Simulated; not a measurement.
# U6Si2, r2SCAN +U: a self-consistent calculation at fixed positions

Program: an electronic-structure code (development build), plane waves with its own PAW datasets. The cell matches entry 2106537 of the Crystallography Open Database, at 1.033 times its volume per atom.

## Input

Lengths are in Å, energies in eV and positions fractional. Keys for the starting density, mixing and convergence are left out.

```yaml
crystal:
  lattice:
    - [-3.04949953, 3.04949953, 4.39253289]
    - [3.04949953, -3.04949953, 4.39253289]
    - [3.04949953, 3.04949953, -4.39253289]
  atoms:
    - { symbol: U, position: [0.726, 0.226, 0.952], spin: 2.0 }
    - { symbol: U, position: [0.226, 0.274, 0.5], spin: -2.0 }
    - { symbol: U, position: [0.274, 0.774, 0.048], spin: 2.0 }
    - { symbol: U, position: [0.774, 0.726, 0.5], spin: -2.0 }
    - { symbol: U, position: [0.75, 0.25, 0.5], spin: 2.0 }
    - { symbol: U, position: [0.25, 0.75, 0.5], spin: -2.0 }
    - { symbol: Si, position: [0.25, 0.25, 0.0], spin: 0.0 }
    - { symbol: Si, position: [0.75, 0.75, 0.0], spin: 0.0 }
kpoints:
  mp_grid: { grid: [4, 4, 4], shift: [0.5, 0.5, 0.5] }
magnetization:
  spin_polarized: true
scf:
  occupations: { method: fermi_dirac }
hamiltonian:
  pseudopotentials: { kind: paw }
  xc: r2scan
  hubbard:
    projectors: all-electron-ortho-atomic
    sites: [{ species: U, l: f, u_eff: 5.03 }]
basis:
  ecutwfc: 500
```

## Result

- Free energy: -85858.6466 eV per cell, -10732.3308 eV per atom (its zero depends on the PAW datasets)
- Energy extrapolated to zero smearing: -85858.5566 eV per cell
- Valence electrons: 92
- k-points at the start of the run: 32 (the crystal's symmetry wasn't imposed)
- Spin: collinear
- Total spin moment of the cell: about 0.0 μB

Electrons near each atom are the smooth valence density's integral over a sphere (radii in Å: U 1.40, Si 1.40). The spheres may overlap, only waves up to 11 Å⁻¹ are summed, and the values aren't ionic charges. The spin moments are the program's own, from other spheres that don't overlap.

| Atom | Electrons | Spin moment, μB |
|---|---|---|
| U 1 | 11.42 | 2.60 |
| U 2 | 11.42 | -2.60 |
| U 3 | 11.42 | 2.60 |
| U 4 | 11.42 | -2.60 |
| U 5 | 11.42 | 2.62 |
| U 6 | 11.42 | -2.62 |
| Si 7 | 3.56 | 0.00 |
| Si 8 | 3.56 | 0.00 |

Long-wave Fourier components of the smooth valence density, as the integral over the cell of the density times exp(-iG·r), in electrons:

| h k l | d, Å | Re | Im |
|---|---|---|---|
| 1 1 -1 | 4.393 | 13.2 | 0.02 |
| 0 0 1 | 4.313 | -13.9 | 0.00 |
| 1 -1 0 | 4.313 | -13.9 | 0.00 |
| 0 2 -1 | 3.077 | 8.55 | -0.01 |
| 1 1 0 | 3.077 | 8.55 | -0.01 |
| 1 1 -2 | 3.077 | 8.55 | -0.01 |
| 2 0 -1 | 3.077 | 8.55 | -0.01 |
| 1 -1 1 | 3.050 | -7.90 | 0.00 |
| 1 -1 -1 | 3.050 | -7.90 | 0.00 |
| 0 1 1 | 2.605 | 4.96 | -0.01 |
| 0 1 -2 | 2.605 | -4.96 | 0.00 |
| 1 0 1 | 2.605 | -4.96 | 0.00 |
| 1 0 -2 | 2.605 | 4.96 | 0.00 |
| 1 -2 0 | 2.605 | -4.96 | 0.00 |

This state isn't known to be the ground state. An open f shell has many self-consistent states, and a run often ends in a higher one.
